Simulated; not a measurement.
# Sn6AuMo3, r2SCAN: a self-consistent calculation at fixed positions

Program: an electronic-structure code (development build), plane waves with its own PAW datasets. The cell is a known structure type with other elements put in, at an estimated volume. It was generated, and needn't be a real material.

## Input

Lengths are in Å, energies in eV and positions fractional. Keys for the starting density, mixing and convergence are left out.

```yaml
crystal:
  lattice:
    - [4.23975, 0.0, 0.0]
    - [-0.120473, 6.462074, 0.0]
    - [-1.819248, -0.106375, 7.949543]
  atoms:
    - { symbol: Sn, position: [0.13, 0.797, 0.793] }
    - { symbol: Sn, position: [0.87, 0.203, 0.207] }
    - { symbol: Au, position: [0.0, 0.0, 0.0] }
    - { symbol: Mo, position: [0.0, 0.0, 0.5] }
    - { symbol: Sn, position: [0.162, 0.303, 0.885] }
    - { symbol: Sn, position: [0.838, 0.697, 0.115] }
    - { symbol: Mo, position: [0.39013, 0.47242, 0.23472] }
    - { symbol: Mo, position: [0.60987, 0.52758, 0.76528] }
    - { symbol: Sn, position: [0.484, 0.741, 0.4778] }
    - { symbol: Sn, position: [0.516, 0.259, 0.5222] }
kpoints:
  mp_grid: { grid: [4, 3, 3], shift: [0.0, 0.5, 0.5] }
magnetization:
  spin_polarized: false
scf:
  occupations: { method: cold, width: 0.0215 }
  lower_state_search: "off"
hamiltonian:
  pseudopotentials: { kind: paw }
  xc: r2scan
basis:
  ecutwfc: 500
```

## Result

- Free energy: -64287.1648 eV per cell, -6428.7165 eV per atom (its zero depends on the PAW datasets)
- Energy extrapolated to zero smearing: -64287.1645 eV per cell
- Valence electrons: 145
- k-points at the start of the run: 19
- Spin: not polarised

Electrons near each atom are the smooth valence density's integral over a sphere (radii in Å: Sn 1.40, Au 1.40, Mo 1.40). The spheres may overlap, only waves up to 11 Å⁻¹ are summed, and the values aren't ionic charges.

| Atom | Electrons |
|---|---|
| Sn 1 | 12.67 |
| Sn 2 | 12.67 |
| Au 3 | 18.72 |
| Mo 4 | 12.77 |
| Sn 5 | 12.55 |
| Sn 6 | 12.55 |
| Mo 7 | 12.80 |
| Mo 8 | 12.80 |
| Sn 9 | 12.52 |
| Sn 10 | 12.52 |

Long-wave Fourier components of the smooth valence density, as its integral over the cell times exp(-iG·r), in electrons:

| h k l | d, Å | Re | Im |
|---|---|---|---|
| 0 0 1 | 7.949 | 7.95 | 0.00 |
| 0 1 0 | 6.462 | 2.84 | 0.00 |
| 0 1 -1 | 5.047 | 7.41 | 0.00 |
| 0 1 1 | 4.982 | -7.30 | 0.00 |
| 1 0 0 | 4.132 | 13.3 | 0.00 |
| 1 0 -1 | 4.056 | 22.0 | 0.00 |
| 0 0 2 | 3.975 | 9.32 | 0.00 |
| 1 -1 0 | 3.515 | 39.3 | 0.00 |
| 1 -1 -1 | 3.457 | -4.44 | 0.00 |
| 1 1 0 | 3.448 | 34.8 | 0.00 |
| 1 1 -1 | 3.414 | -11.9 | 0.00 |
| 0 1 -2 | 3.406 | 29.7 | 0.00 |
| 1 0 1 | 3.371 | 42.2 | 0.00 |
| 0 1 2 | 3.365 | 34.6 | 0.00 |

This state isn't known to be the ground state.
